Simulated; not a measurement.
# AuAgCs2Cl6, PBE: a self-consistent calculation at fixed positions

Program: an electronic-structure code (development build), plane waves with its own PAW datasets. The cell is strained, with displaced atoms. It was generated, and needn't be a real material.

## Input

Lengths are in Å, energies in eV and positions fractional. Keys for the starting density, mixing and convergence are left out.

```yaml
crystal:
  lattice:
    - [0.003124, 7.320315, -0.010661]
    - [7.328012, 0.003124, -0.008932]
    - [3.67223, 3.669672, -5.470656]
  atoms:
    - { symbol: Au, position: [0.009164, 0.005185, 0.99564] }
    - { symbol: Ag, position: [0.49446, 0.503443, 0.003302] }
    - { symbol: Cs, position: [0.745273, 0.245488, 0.501826] }
    - { symbol: Cs, position: [0.240824, 0.74674, 0.50647] }
    - { symbol: Cl, position: [0.289221, 0.286827, 0.429898] }
    - { symbol: Cl, position: [0.719239, 0.711315, 0.56195] }
    - { symbol: Cl, position: [0.211135, 0.220074, 0.002862] }
    - { symbol: Cl, position: [0.218886, 0.776271, 0.011068] }
    - { symbol: Cl, position: [0.781187, 0.778963, 0.995799] }
    - { symbol: Cl, position: [0.786499, 0.219598, 0.993834] }
kpoints:
  mp_grid: { grid: [3, 3, 4], shift: [0.0, 0.5, 0.0] }
magnetization:
  spin_polarized: false
scf:
  occupations: { method: fermi_dirac, width: 0.0262 }
  lower_state_search: "off"
hamiltonian:
  pseudopotentials: { kind: paw }
  xc: pbe
basis:
  ecutwfc: 420
```

## Result

- Free energy: -38569.1048 eV per cell, -3856.9105 eV per atom (its zero depends on the PAW datasets)
- Energy extrapolated to zero smearing: -38569.1048 eV per cell
- Valence electrons: 98
- k-points at the start of the run: 19
- Spin: not polarised

Electrons near each atom are the smooth valence density's integral over a sphere (radii in Å: Au 1.40, Ag 1.40, Cs 1.40, Cl 1.28). The spheres may overlap, only waves up to 11 Å⁻¹ are summed, and the values aren't ionic charges.

| Atom | Electrons |
|---|---|
| Au 1 | 18.13 |
| Ag 2 | 18.02 |
| Cs 3 | 6.68 |
| Cs 4 | 6.68 |
| Cl 5 | 6.25 |
| Cl 6 | 6.22 |
| Cl 7 | 6.33 |
| Cl 8 | 6.28 |
| Cl 9 | 6.23 |
| Cl 10 | 6.27 |

Long-wave Fourier components of the smooth valence density, as the integral over the cell of the density times exp(-iG·r), in electrons:

| h k l | d, Å | Re | Im |
|---|---|---|---|
| 0 1 1 | 6.092 | 1.94 | 0.58 |
| 1 0 1 | 6.089 | 1.51 | -0.71 |
| 0 1 0 | 6.078 | 1.13 | -0.13 |
| 1 0 0 | 6.073 | 2.27 | -1.41 |
| 0 0 1 | 5.461 | 32.4 | 0.02 |
| 1 1 1 | 5.181 | 32.2 | -2.10 |
| 1 -1 0 | 5.177 | 32.2 | 0.47 |
| 1 1 2 | 3.766 | 28.6 | -1.63 |
| 1 -1 1 | 3.758 | 28.8 | 1.16 |
| 1 -1 -1 | 3.756 | 28.9 | 1.55 |
| 1 1 0 | 3.752 | 29.0 | -0.54 |
| 0 2 1 | 3.664 | 28.4 | -1.07 |
| 2 0 1 | 3.660 | 28.5 | -0.23 |
| 0 1 2 | 3.264 | 7.03 | 1.35 |

This state isn't known to be the ground state.
